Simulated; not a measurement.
# BiAgSr2Br6, Hartree-Fock: a self-consistent calculation at fixed positions

Program: an electronic-structure code (development build), plane waves with its own PAW datasets. The cell is a known structure type with other elements put in, then strained and with its atoms displaced. It was generated, and needn't be a real material.

## Input

Lengths are in Å, energies in eV and positions fractional. Keys for the starting density, mixing and convergence are left out.

```yaml
crystal:
  lattice:
    - [-0.012959, 5.466547, 5.461642]
    - [5.449286, -0.009903, 5.458586]
    - [5.426152, 5.440357, 0.013231]
  atoms:
    - { symbol: Bi, position: [0.991464, 0.008566, 0.011136] }
    - { symbol: Ag, position: [0.507049, 0.514485, 0.489831] }
    - { symbol: Sr, position: [0.25091, 0.247286, 0.248205] }
    - { symbol: Sr, position: [0.765897, 0.726851, 0.747255] }
    - { symbol: Br, position: [0.242807, 0.756388, 0.259233] }
    - { symbol: Br, position: [0.232518, 0.750118, 0.739909] }
    - { symbol: Br, position: [0.738685, 0.248171, 0.745832] }
    - { symbol: Br, position: [0.746992, 0.245388, 0.236558] }
    - { symbol: Br, position: [0.231448, 0.249186, 0.758954] }
    - { symbol: Br, position: [0.752577, 0.753806, 0.257897] }
kpoints:
  mp_grid: { grid: [2, 2, 2], shift: [0, 0, 0] }
magnetization:
  spin_polarized: false
scf:
  occupations: { method: fermi_dirac }
hamiltonian:
  pseudopotentials: { kind: paw }
  xc: hf
basis:
  ecutwfc: 420
```

## Result

The hybrid ran on the mesh above. Its free energy and density were then corrected to a 3×3×3 mesh, by adding the change that a PBE run showed between the two meshes.

- Free energy: -43268.4643 eV per cell, -4326.8464 eV per atom (its zero depends on the PAW datasets)
- Valence electrons: 96
- k-points at the start of the run: 8
- Spin: not polarised

Electrons near each atom are the smooth valence density's integral over a sphere (radii in Å: Bi 1.40, Ag 1.40, Sr 1.40, Br 1.40). The spheres may overlap, only waves up to 11 Å⁻¹ are summed, and the values aren't ionic charges.

| Atom | Electrons |
|---|---|
| Bi 1 | 13.00 |
| Ag 2 | 18.11 |
| Sr 3 | 7.75 |
| Sr 4 | 7.76 |
| Br 5 | 6.23 |
| Br 6 | 6.21 |
| Br 7 | 6.21 |
| Br 8 | 6.26 |
| Br 9 | 6.22 |
| Br 10 | 6.24 |

Long-wave Fourier components of the smooth valence density, as its integral over the cell times exp(-iG·r), in electrons:

| h k l | d, Å | Re | Im |
|---|---|---|---|
| 1 0 0 | 6.312 | -2.68 | 1.41 |
| 0 1 0 | 6.307 | -4.85 | 0.85 |
| 1 1 1 | 6.292 | -4.54 | 0.35 |
| 0 0 1 | 6.271 | -4.95 | -1.88 |
| 1 0 1 | 5.458 | 25.1 | 1.74 |
| 1 1 0 | 5.454 | 25.3 | -1.71 |
| 0 1 1 | 5.444 | 25.5 | -5.25 |
| 1 -1 0 | 3.867 | 27.3 | -0.38 |
| 2 1 1 | 3.864 | 27.4 | -1.21 |
| 1 2 1 | 3.857 | 27.4 | -3.23 |
| 0 1 -1 | 3.852 | 27.2 | -2.23 |
| 1 0 -1 | 3.849 | 27.5 | -1.37 |
| 1 1 2 | 3.842 | 27.5 | -3.32 |
| 2 0 1 | 3.299 | -4.00 | 0.93 |

This state isn't known to be the ground state.
